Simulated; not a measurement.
# LaO3, r2SCAN: a self-consistent calculation at fixed positions

Program: an electronic-structure code (development build), plane waves with its own PAW datasets. The cell is a crystal's, with a point defect. It was generated, and needn't be a real material.

## Input

Lengths are in Å, energies in eV and positions fractional. Keys for the starting density, mixing and convergence are left out.

```yaml
crystal:
  lattice:
    - [3.808915, 0.006477, -0.028697]
    - [0.006477, 3.822545, -0.010349]
    - [-0.028697, -0.010349, 3.849804]
  atoms:
    - { symbol: La, position: [0.488327, 0.518165, 0.423617] }
    - { symbol: O, position: [0.497963, 0.001867, 0.986149] }
    - { symbol: O, position: [0.062515, 0.511776, 0.004942] }
    - { symbol: O, position: [0.03938, 0.997896, 0.551047] }
kpoints:
  mp_grid: { grid: [5, 5, 5], shift: [0.0, 0.0, 0.5] }
magnetization:
  spin_polarized: false
scf:
  occupations: { method: fermi_dirac }
  lower_state_search: "off"
hamiltonian:
  pseudopotentials: { kind: paw }
  xc: r2scan
basis:
  ecutwfc: 500
```

## Result

- Free energy: -7967.6772 eV per cell, -1991.9193 eV per atom (its zero depends on the PAW datasets)
- Energy extrapolated to zero smearing: -7967.6052 eV per cell
- Valence electrons: 29
- k-points at the start of the run: 63
- Spin: not polarised

Electrons near each atom are the smooth valence density's integral over a sphere (radii in Å: La 1.40, O 0.95). The spheres may overlap, only waves up to 11 Å⁻¹ are summed, and the values aren't ionic charges.

| Atom | Electrons |
|---|---|
| La 1 | 8.14 |
| O 2 | 5.37 |
| O 3 | 5.42 |
| O 4 | 5.36 |

Long-wave Fourier components of the smooth valence density, as its integral over the cell times exp(-iG·r), in electrons:

| h k l | d, Å | Re | Im |
|---|---|---|---|
| 0 0 1 | 3.849 | 0.25 | -0.76 |
| 0 1 0 | 3.822 | -0.59 | 1.02 |
| 1 0 0 | 3.809 | -1.09 | -3.62 |
| 1 0 -1 | 2.728 | -1.22 | -2.76 |
| 0 1 -1 | 2.720 | -1.17 | -3.45 |
| 0 1 1 | 2.705 | -0.83 | 3.15 |
| 1 1 0 | 2.703 | -0.50 | 0.78 |
| 1 -1 0 | 2.693 | -0.82 | 0.78 |
| 1 0 1 | 2.687 | -1.06 | 1.85 |
| 1 1 -1 | 2.227 | -11.5 | 2.49 |
| 1 -1 -1 | 2.214 | -11.8 | 1.59 |
| 1 -1 1 | 2.200 | -10.8 | 1.41 |
| 1 1 1 | 2.197 | -10.9 | 2.23 |
| 0 0 2 | 1.925 | 8.38 | -0.48 |

This state isn't known to be the ground state.
